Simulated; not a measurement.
# Cr2F4, r2SCAN: a self-consistent calculation at fixed positions

Program: an electronic-structure code (development build), plane waves with its own PAW datasets. The cell is a known structure type with other elements put in, at an estimated volume. It was generated, and needn't be a real material.

## Input

Lengths are in Å, energies in eV and positions fractional. Keys for the starting density, mixing and convergence are left out.

```yaml
crystal:
  lattice:
    - [4.97643507, 0.0, 0.0]
    - [0.0, 4.97643507, 0.0]
    - [0.0, 0.0, 3.27126794]
  atoms:
    - { symbol: Cr, position: [0.0, 0.0, 0.0], spin: 4.0 }
    - { symbol: Cr, position: [0.5, 0.5, 0.5], spin: 4.0 }
    - { symbol: F, position: [0.304, 0.304, 0.0] }
    - { symbol: F, position: [0.696, 0.696, 0.0] }
    - { symbol: F, position: [0.804, 0.196, 0.5] }
    - { symbol: F, position: [0.196, 0.804, 0.5] }
kpoints:
  mp_grid: { grid: [4, 4, 6], shift: [0.0, 0.0, 0.0] }
magnetization:
  spin_polarized: true
scf:
  occupations: { method: gaussian, width: 0.0298 }
hamiltonian:
  pseudopotentials: { kind: paw }
  xc: r2scan
basis:
  ecutwfc: 500
```

## Result

- Free energy: -10008.3756 eV per cell, -1668.0626 eV per atom (its zero depends on the PAW datasets)
- Energy extrapolated to zero smearing: -10008.3750 eV per cell
- Valence electrons: 56
- k-points at the start of the run: 24
- Spin: collinear
- Total spin moment of the cell: about 8.0 μB

Electrons near each atom are the smooth valence density's integral over a sphere (radii in Å: Cr 1.40, F 0.96). The spheres may overlap, only waves up to 11 Å⁻¹ are summed, and the values aren't ionic charges. The spin moments are the program's own, from other spheres that don't overlap.

| Atom | Electrons | Spin moment, μB |
|---|---|---|
| Cr 1 | 13.03 | 3.34 |
| Cr 2 | 13.03 | 3.34 |
| F 3 | 6.74 | 0.02 |
| F 4 | 6.74 | 0.02 |
| F 5 | 6.74 | 0.02 |
| F 6 | 6.74 | 0.02 |

Long-wave Fourier components of the smooth valence density, as the integral over the cell of the density times exp(-iG·r), in electrons:

| h k l | d, Å | Re | Im |
|---|---|---|---|
| 1 1 0 | 3.519 | 22.9 | 0.00 |
| 1 -1 0 | 3.519 | 22.9 | 0.00 |
| 0 1 1 | 2.734 | 10.7 | 0.00 |
| 0 1 -1 | 2.734 | 10.7 | 0.00 |
| 1 0 1 | 2.734 | 10.7 | 0.00 |
| 1 0 -1 | 2.734 | 10.7 | 0.00 |
| 0 2 0 | 2.488 | 1.35 | 0.00 |
| 2 0 0 | 2.488 | 1.35 | 0.00 |
| 1 1 1 | 2.396 | -16.9 | 0.00 |
| 1 1 -1 | 2.396 | -16.9 | 0.00 |
| 1 -1 1 | 2.396 | 16.9 | 0.00 |
| 1 -1 -1 | 2.396 | 16.9 | 0.00 |
| 1 2 0 | 2.225 | 10.6 | 0.00 |
| 1 -2 0 | 2.225 | -10.6 | 0.00 |

This state isn't known to be the ground state.
